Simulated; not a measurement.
# Zn6P4, r2SCAN: a self-consistent calculation at fixed positions

Program: an electronic-structure code (development build), plane waves with its own PAW datasets. The cell is disordered. It was generated, and needn't be a real material.

## Input

Lengths are in Å, energies in eV and positions fractional. Keys for the starting density, mixing and convergence are left out.

```yaml
crystal:
  lattice:
    - [6.053621, -0.729338, 0.192669]
    - [0.38198, 5.347993, 0.579116]
    - [0.415638, -1.03419, 5.767821]
  atoms:
    - { symbol: Zn, position: [0.86682, 0.68376, 0.258723] }
    - { symbol: Zn, position: [0.320383, 0.783531, 0.311934] }
    - { symbol: Zn, position: [0.8319, 0.289156, 0.934438] }
    - { symbol: Zn, position: [0.392026, 0.107612, 0.890319] }
    - { symbol: Zn, position: [0.634809, 0.688435, 0.785171] }
    - { symbol: Zn, position: [0.658753, 0.131277, 0.363228] }
    - { symbol: P, position: [0.089217, 0.180726, 0.248228] }
    - { symbol: P, position: [0.314756, 0.38098, 0.550024] }
    - { symbol: P, position: [0.188862, 0.644516, 0.908392] }
    - { symbol: P, position: [0.997891, 0.9499, 0.622435] }
kpoints:
  mp_grid: { grid: [3, 4, 3], shift: [0.5, 0.0, 0.5] }
magnetization:
  spin_polarized: false
scf:
  occupations: { method: methfessel_paxton, width: 0.0346 }
  lower_state_search: "off"
hamiltonian:
  pseudopotentials: { kind: paw }
  xc: r2scan
basis:
  ecutwfc: 500
```

## Result

- Free energy: -22986.7078 eV per cell, -2298.6708 eV per atom (its zero depends on the PAW datasets)
- Energy extrapolated to zero smearing: -22986.7075 eV per cell
- Valence electrons: 92
- k-points at the start of the run: 19
- Spin: not polarised

Electrons near each atom are the smooth valence density's integral over a sphere (radii in Å: Zn 1.40, P 1.39). The spheres may overlap, only waves up to 11 Å⁻¹ are summed, and the values aren't ionic charges.

| Atom | Electrons |
|---|---|
| Zn 1 | 11.02 |
| Zn 2 | 11.09 |
| Zn 3 | 11.05 |
| Zn 4 | 11.03 |
| Zn 5 | 10.98 |
| Zn 6 | 11.06 |
| P 7 | 4.36 |
| P 8 | 4.31 |
| P 9 | 4.28 |
| P 10 | 4.28 |

Long-wave Fourier components of the smooth valence density, as its integral over the cell times exp(-iG·r), in electrons:

| h k l | d, Å | Re | Im |
|---|---|---|---|
| 1 0 0 | 6.050 | -6.43 | 8.88 |
| 0 0 1 | 5.820 | 5.70 | -5.09 |
| 0 1 0 | 5.378 | 6.84 | 3.38 |
| 1 0 1 | 4.471 | 1.16 | -5.63 |
| 1 -1 0 | 4.096 | -12.3 | -6.04 |
| 0 1 -1 | 4.072 | -10.7 | -4.15 |
| 1 0 -1 | 3.964 | 2.35 | 10.3 |
| 1 1 0 | 3.947 | -3.28 | -5.60 |
| 0 1 1 | 3.838 | 4.05 | -11.1 |
| 1 -1 1 | 3.568 | -6.55 | 8.76 |
| 1 1 1 | 3.321 | 4.99 | -16.6 |
| 1 1 -1 | 3.215 | -15.5 | -7.09 |
| 1 -1 -1 | 3.167 | -1.04 | -18.4 |
| 2 0 0 | 3.025 | -13.2 | 12.9 |

This state isn't known to be the ground state.
